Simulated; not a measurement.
# Hg2La2Cs2Se6, PBE: a self-consistent calculation at fixed positions

Program: an electronic-structure code (development build), plane waves with its own PAW datasets. The cell is strained, with displaced atoms. It was generated, and needn't be a real material.

## Input

Lengths are in Å, energies in eV and positions fractional. Keys for the starting density, mixing and convergence are left out.

```yaml
crystal:
  lattice:
    - [4.46053, 0.031664, 0.015731]
    - [2.173675, -7.922582, -0.022505]
    - [-0.040775, -0.044047, -11.638753]
  atoms:
    - { symbol: Hg, position: [0.458464, 0.090207, 0.75703] }
    - { symbol: Hg, position: [0.539205, 0.908475, 0.246677] }
    - { symbol: La, position: [0.001137, 0.997765, 0.001204] }
    - { symbol: La, position: [0.981502, 0.996823, 0.507891] }
    - { symbol: Cs, position: [0.759637, 0.510069, 0.750327] }
    - { symbol: Cs, position: [0.263281, 0.470535, 0.245366] }
    - { symbol: Se, position: [0.387567, 0.250302, 0.949258] }
    - { symbol: Se, position: [0.634541, 0.735795, 0.447897] }
    - { symbol: Se, position: [0.636656, 0.750226, 0.055722] }
    - { symbol: Se, position: [0.397748, 0.255632, 0.553332] }
    - { symbol: Se, position: [0.060882, 0.876577, 0.750505] }
    - { symbol: Se, position: [0.945389, 0.120334, 0.254587] }
kpoints:
  mp_grid: { grid: [4, 3, 2], shift: [0.0, 0.5, 0.5] }
magnetization:
  spin_polarized: false
scf:
  occupations: { method: fermi_dirac, width: 0.0341 }
  lower_state_search: "off"
hamiltonian:
  pseudopotentials: { kind: paw }
  xc: pbe
basis:
  ecutwfc: 420
```

## Result

- Free energy: -84298.6185 eV per cell, -7024.8849 eV per atom (its zero depends on the PAW datasets)
- Energy extrapolated to zero smearing: -84298.6185 eV per cell
- Valence electrons: 176
- k-points at the start of the run: 12
- Spin: not polarised

Electrons near each atom are the smooth valence density's integral over a sphere (radii in Å: Hg 1.40, La 1.40, Cs 1.40, Se 1.40). The spheres may overlap, only waves up to 11 Å⁻¹ are summed, and the values aren't ionic charges.

| Atom | Electrons |
|---|---|
| Hg 1 | 18.58 |
| Hg 2 | 18.59 |
| La 3 | 8.15 |
| La 4 | 8.14 |
| Cs 5 | 6.69 |
| Cs 6 | 6.69 |
| Se 7 | 15.05 |
| Se 8 | 14.98 |
| Se 9 | 15.06 |
| Se 10 | 14.99 |
| Se 11 | 15.05 |
| Se 12 | 15.03 |

Long-wave Fourier components of the smooth valence density, as its integral over the cell times exp(-iG·r), in electrons:

| h k l | d, Å | Re | Im |
|---|---|---|---|
| 0 0 1 | 11.638 | 1.05 | 0.05 |
| 0 1 0 | 7.938 | 54.6 | -0.29 |
| 0 1 1 | 6.581 | 18.7 | 0.22 |
| 0 1 -1 | 6.535 | -14.2 | -0.49 |
| 0 0 2 | 5.819 | -15.0 | -0.41 |
| 0 1 2 | 4.710 | -21.8 | 0.44 |
| 0 1 -2 | 4.676 | -25.2 | -0.15 |
| 1 0 0 | 4.310 | -31.1 | 3.41 |
| 1 1 0 | 4.278 | -29.0 | 3.02 |
| 1 0 -1 | 4.053 | -19.4 | -1.71 |
| 1 0 1 | 4.030 | 18.2 | -1.74 |
| 1 1 -1 | 4.021 | 19.6 | -1.38 |
| 1 1 1 | 4.009 | -25.5 | 1.23 |
| 0 2 0 | 3.969 | -16.6 | 0.33 |

This state isn't known to be the ground state.
